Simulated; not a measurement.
# ScCo3B2, PBE: a self-consistent calculation at fixed positions

Program: an electronic-structure code (development build), plane waves with its own PAW datasets. The cell is strained, with displaced atoms. It was generated, and needn't be a real material.

## Input

Lengths are in Å, energies in eV and positions fractional. Keys for the starting density, mixing and convergence are left out.

```yaml
crystal:
  lattice:
    - [4.830994, -0.015311, -0.004355]
    - [-2.428757, 4.198893, -0.001181]
    - [-0.002652, -0.002361, 2.939597]
  atoms:
    - { symbol: Sc, position: [0.999636, 0.008297, 0.026945] }
    - { symbol: Co, position: [0.45246, 0.959302, 0.478843] }
    - { symbol: Co, position: [0.503935, 0.514678, 0.49166] }
    - { symbol: Co, position: [0.993217, 0.55989, 0.536776] }
    - { symbol: B, position: [0.343626, 0.661506, 0.07616] }
    - { symbol: B, position: [0.685228, 0.334575, 0.948412] }
kpoints:
  mp_grid: { grid: [4, 4, 6], shift: [0.0, 0.5, 0.5] }
magnetization:
  spin_polarized: false
scf:
  occupations: { method: fermi_dirac }
  lower_state_search: "off"
hamiltonian:
  pseudopotentials: { kind: paw }
  xc: pbe
basis:
  ecutwfc: 420
```

## Result

- Free energy: -17827.0948 eV per cell, -2971.1825 eV per atom (its zero depends on the PAW datasets)
- Energy extrapolated to zero smearing: -17827.0347 eV per cell
- Valence electrons: 68
- k-points at the start of the run: 48
- Spin: not polarised

Electrons near each atom are the smooth valence density's integral over a sphere (radii in Å: Sc 1.40, Co 1.39, B 1.15). The spheres may overlap, only waves up to 11 Å⁻¹ are summed, and the values aren't ionic charges.

| Atom | Electrons |
|---|---|
| Sc 1 | 9.80 |
| Co 2 | 17.88 |
| Co 3 | 17.75 |
| Co 4 | 17.89 |
| B 5 | 3.72 |
| B 6 | 3.20 |

Long-wave Fourier components of the smooth valence density, as its integral over the cell times exp(-iG·r), in electrons:

| h k l | d, Å | Re | Im |
|---|---|---|---|
| 1 -1 0 | 4.197 | -7.21 | -4.87 |
| 0 1 0 | 4.191 | -7.92 | 9.90 |
| 1 0 0 | 4.174 | -7.71 | -3.09 |
| 0 0 1 | 2.940 | -28.4 | -0.74 |
| 1 -2 0 | 2.425 | -7.17 | 8.83 |
| 2 -1 0 | 2.416 | -3.71 | -1.87 |
| 1 1 0 | 2.412 | -2.04 | -3.97 |
| 1 -1 -1 | 2.409 | 12.2 | 6.72 |
| 0 1 -1 | 2.409 | 14.5 | -4.07 |
| 1 -1 1 | 2.407 | 15.7 | 2.14 |
| 1 0 -1 | 2.406 | 16.2 | -1.24 |
| 0 1 1 | 2.405 | 14.7 | -12.1 |
| 1 0 1 | 2.401 | 13.7 | 6.46 |
| 2 -2 0 | 2.099 | 30.1 | 10.1 |

This state isn't known to be the ground state.
